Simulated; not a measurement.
# Tm4S5Se, r2SCAN: a self-consistent calculation at fixed positions

Program: an electronic-structure code (development build), plane waves with its own PAW datasets. The cell is a crystal's, with a point defect. It was generated, and needn't be a real material.

## Input

Lengths are in Å, energies in eV and positions fractional. Keys for the starting density, mixing and convergence are left out.

```yaml
crystal:
  lattice:
    - [6.72264, 0.011333, 0.014239]
    - [-3.351505, 5.743594, 0.066666]
    - [-3.345259, 1.987273, 6.014574]
  atoms:
    - { symbol: Tm, position: [0.337331, 0.670459, 0.045677] }
    - { symbol: Tm, position: [0.127783, 0.816401, 0.465578] }
    - { symbol: Tm, position: [0.642219, 0.355053, 0.935474] }
    - { symbol: Tm, position: [0.843135, 0.151987, 0.534337] }
    - { symbol: S, position: [0.536305, 0.737728, 0.748802] }
    - { symbol: S, position: [0.267192, 0.044402, 0.77635] }
    - { symbol: S, position: [0.959345, 0.452508, 0.730058] }
    - { symbol: Se, position: [0.442828, 0.185933, 0.303389] }
    - { symbol: S, position: [0.718543, 0.958743, 0.224595] }
    - { symbol: S, position: [0.066987, 0.573396, 0.26107] }
kpoints:
  mp_grid: { grid: [3, 4, 3], shift: [0.5, 0.5, 0.0] }
magnetization:
  spin_polarized: false
scf:
  occupations: { method: methfessel_paxton, width: 0.049 }
  lower_state_search: standard
hamiltonian:
  pseudopotentials: { kind: paw }
  xc: r2scan
total_charge: -1
basis:
  ecutwfc: 500
```

## Result

- Free energy: -61702.5835 eV per cell, -6170.2583 eV per atom (its zero depends on the PAW datasets)
- Energy extrapolated to zero smearing: -61702.5846 eV per cell
- Valence electrons: 139
- k-points at the start of the run: 18
- Spin: not polarised

Electrons near each atom are the smooth valence density's integral over a sphere (radii in Å: Tm 1.40, S 1.32, Se 1.40). The spheres may overlap, only waves up to 11 Å⁻¹ are summed, and the values aren't ionic charges.

| Atom | Electrons |
|---|---|
| Tm 1 | 21.09 |
| Tm 2 | 21.24 |
| Tm 3 | 20.99 |
| Tm 4 | 21.08 |
| S 5 | 5.52 |
| S 6 | 5.59 |
| S 7 | 5.60 |
| Se 8 | 15.38 |
| S 9 | 5.56 |
| S 10 | 5.58 |

Long-wave Fourier components of the smooth valence density, as its integral over the cell times exp(-iG·r), in electrons:

| h k l | d, Å | Re | Im |
|---|---|---|---|
| 0 0 1 | 5.996 | -5.69 | -6.43 |
| 1 0 0 | 5.557 | -8.43 | -3.95 |
| 1 -1 -1 | 5.531 | 6.30 | -0.42 |
| 0 1 0 | 5.435 | 3.39 | -3.86 |
| 0 1 1 | 4.900 | -30.6 | -2.54 |
| 1 -1 0 | 4.851 | -35.6 | -11.3 |
| 1 0 -1 | 4.845 | -24.3 | -8.38 |
| 1 0 1 | 3.585 | -52.0 | 3.25 |
| 1 -1 -2 | 3.569 | -59.5 | 5.38 |
| 0 1 -1 | 3.498 | -39.8 | 10.1 |
| 2 -1 -1 | 3.361 | 52.0 | 2.38 |
| 1 1 0 | 3.334 | 49.7 | 11.7 |
| 1 -2 -1 | 3.324 | 57.0 | 10.0 |
| 0 1 2 | 3.085 | 9.59 | 8.34 |

This state isn't known to be the ground state.
